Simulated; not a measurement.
# Hf2Be2As2, r2SCAN: a self-consistent calculation at fixed positions

Program: an electronic-structure code (development build), plane waves with its own PAW datasets. The cell is a known structure type with other elements put in, at an estimated volume. It was generated, and needn't be a real material.

## Input

Lengths are in Å, energies in eV and positions fractional. Keys for the starting density, mixing and convergence are left out.

```yaml
crystal:
  lattice:
    - [3.826602, 0.0, 0.0]
    - [-1.913301, 3.313937, 0.0]
    - [0.0, 0.0, 8.963464]
  atoms:
    - { symbol: Hf, position: [0.0, 0.0, 0.0] }
    - { symbol: Hf, position: [0.0, 0.0, 0.5] }
    - { symbol: Be, position: [0.3333, 0.6667, 0.75] }
    - { symbol: Be, position: [0.6666, 0.3333, 0.25] }
    - { symbol: As, position: [0.3333, 0.6667, 0.25] }
    - { symbol: As, position: [0.6666, 0.3333, 0.75] }
kpoints:
  mp_grid: { grid: [5, 5, 2], shift: [0.0, 0.0, 0.5] }
magnetization:
  spin_polarized: false
scf:
  occupations: { method: fermi_dirac, width: 0.1496 }
  lower_state_search: "off"
hamiltonian:
  pseudopotentials: { kind: paw }
  xc: r2scan
basis:
  ecutwfc: 500
```

## Result

- Free energy: -41382.5022 eV per cell, -6897.0837 eV per atom (its zero depends on the PAW datasets)
- Energy extrapolated to zero smearing: -41382.3784 eV per cell
- Valence electrons: 86
- k-points at the start of the run: 9
- Spin: not polarised

Electrons near each atom are the smooth valence density's integral over a sphere (radii in Å: Hf 1.40, Be 1.31, As 1.40). The spheres may overlap, only waves up to 11 Å⁻¹ are summed, and the values aren't ionic charges.

| Atom | Electrons |
|---|---|
| Hf 1 | 23.61 |
| Hf 2 | 23.61 |
| Be 3 | 2.12 |
| Be 4 | 2.12 |
| As 5 | 14.31 |
| As 6 | 14.31 |

Long-wave Fourier components of the smooth valence density, as its integral over the cell times exp(-iG·r), in electrons:

| h k l | d, Å | Re | Im |
|---|---|---|---|
| 0 0 2 | 4.482 | 15.5 | 0.00 |
| 0 1 0 | 3.314 | 25.1 | 0.00 |
| 1 0 0 | 3.314 | 25.1 | 0.00 |
| 1 -1 0 | 3.314 | 25.1 | 0.00 |
| 0 1 1 | 3.108 | 16.7 | 0.00 |
| 0 1 -1 | 3.108 | -16.7 | 0.00 |
| 1 0 1 | 3.108 | -16.7 | -0.01 |
| 1 0 -1 | 3.108 | 16.7 | 0.01 |
| 1 -1 1 | 3.108 | 16.7 | 0.01 |
| 1 -1 -1 | 3.108 | -16.7 | -0.01 |
| 0 1 2 | 2.665 | 41.3 | 0.00 |
| 0 1 -2 | 2.665 | 41.3 | 0.00 |
| 1 0 2 | 2.665 | 41.3 | 0.00 |
| 1 0 -2 | 2.665 | 41.3 | 0.00 |

This state isn't known to be the ground state.
